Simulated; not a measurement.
# Sb2YbMg2, r2SCAN: a self-consistent calculation at fixed positions

Program: an electronic-structure code (development build), plane waves with its own PAW datasets. The cell is strained, with displaced atoms. It was generated, and needn't be a real material.

## Input

Lengths are in Å, energies in eV and positions fractional. Keys for the starting density, mixing and convergence are left out.

```yaml
crystal:
  lattice:
    - [4.838461, -0.064488, -0.118609]
    - [-2.475079, 4.116915, 0.041379]
    - [-0.192325, -0.033563, 7.567207]
  atoms:
    - { symbol: Sb, position: [0.661513, 0.334303, 0.252433] }
    - { symbol: Sb, position: [0.323541, 0.640558, 0.760231] }
    - { symbol: Yb, position: [0.980522, 0.971529, 0.992916] }
    - { symbol: Mg, position: [0.650627, 0.32177, 0.616573] }
    - { symbol: Mg, position: [0.316656, 0.666836, 0.368284] }
kpoints:
  mp_grid: { grid: [5, 5, 3], shift: [0.0, 0.5, 0.0] }
magnetization:
  spin_polarized: false
scf:
  occupations: { method: fermi_dirac }
  lower_state_search: standard
hamiltonian:
  pseudopotentials: { kind: paw }
  xc: r2scan
basis:
  ecutwfc: 500
```

## Result

- Free energy: -30660.9533 eV per cell, -6132.1907 eV per atom (its zero depends on the PAW datasets)
- Energy extrapolated to zero smearing: -30660.9294 eV per cell
- Valence electrons: 74
- k-points at the start of the run: 38
- Spin: not polarised

Electrons near each atom are the smooth valence density's integral over a sphere (radii in Å: Sb 1.40, Yb 1.40, Mg 1.40). The spheres may overlap, only waves up to 11 Å⁻¹ are summed, and the values aren't ionic charges.

| Atom | Electrons |
|---|---|
| Sb 1 | 13.28 |
| Sb 2 | 13.25 |
| Yb 3 | 21.96 |
| Mg 4 | 8.83 |
| Mg 5 | 8.83 |

Long-wave Fourier components of the smooth valence density, as its integral over the cell times exp(-iG·r), in electrons:

| h k l | d, Å | Re | Im |
|---|---|---|---|
| 0 0 1 | 7.560 | 9.75 | 0.35 |
| 1 -1 0 | 4.210 | 0.79 | -1.34 |
| 1 0 0 | 4.110 | 0.19 | 1.02 |
| 0 1 0 | 4.083 | -1.36 | 2.12 |
| 0 0 2 | 3.780 | -2.55 | 3.37 |
| 1 -1 -1 | 3.740 | 33.7 | -1.78 |
| 1 0 -1 | 3.685 | 14.5 | 0.63 |
| 1 -1 1 | 3.619 | 14.1 | 2.83 |
| 0 1 -1 | 3.608 | 30.0 | 4.45 |
| 0 1 1 | 3.578 | 14.9 | 4.55 |
| 1 0 1 | 3.541 | 31.3 | 2.52 |
| 1 -1 -2 | 2.868 | 35.7 | -2.25 |
| 1 0 -2 | 2.851 | 11.5 | 1.41 |
| 0 1 -2 | 2.788 | 37.7 | 2.30 |

This state isn't known to be the ground state.
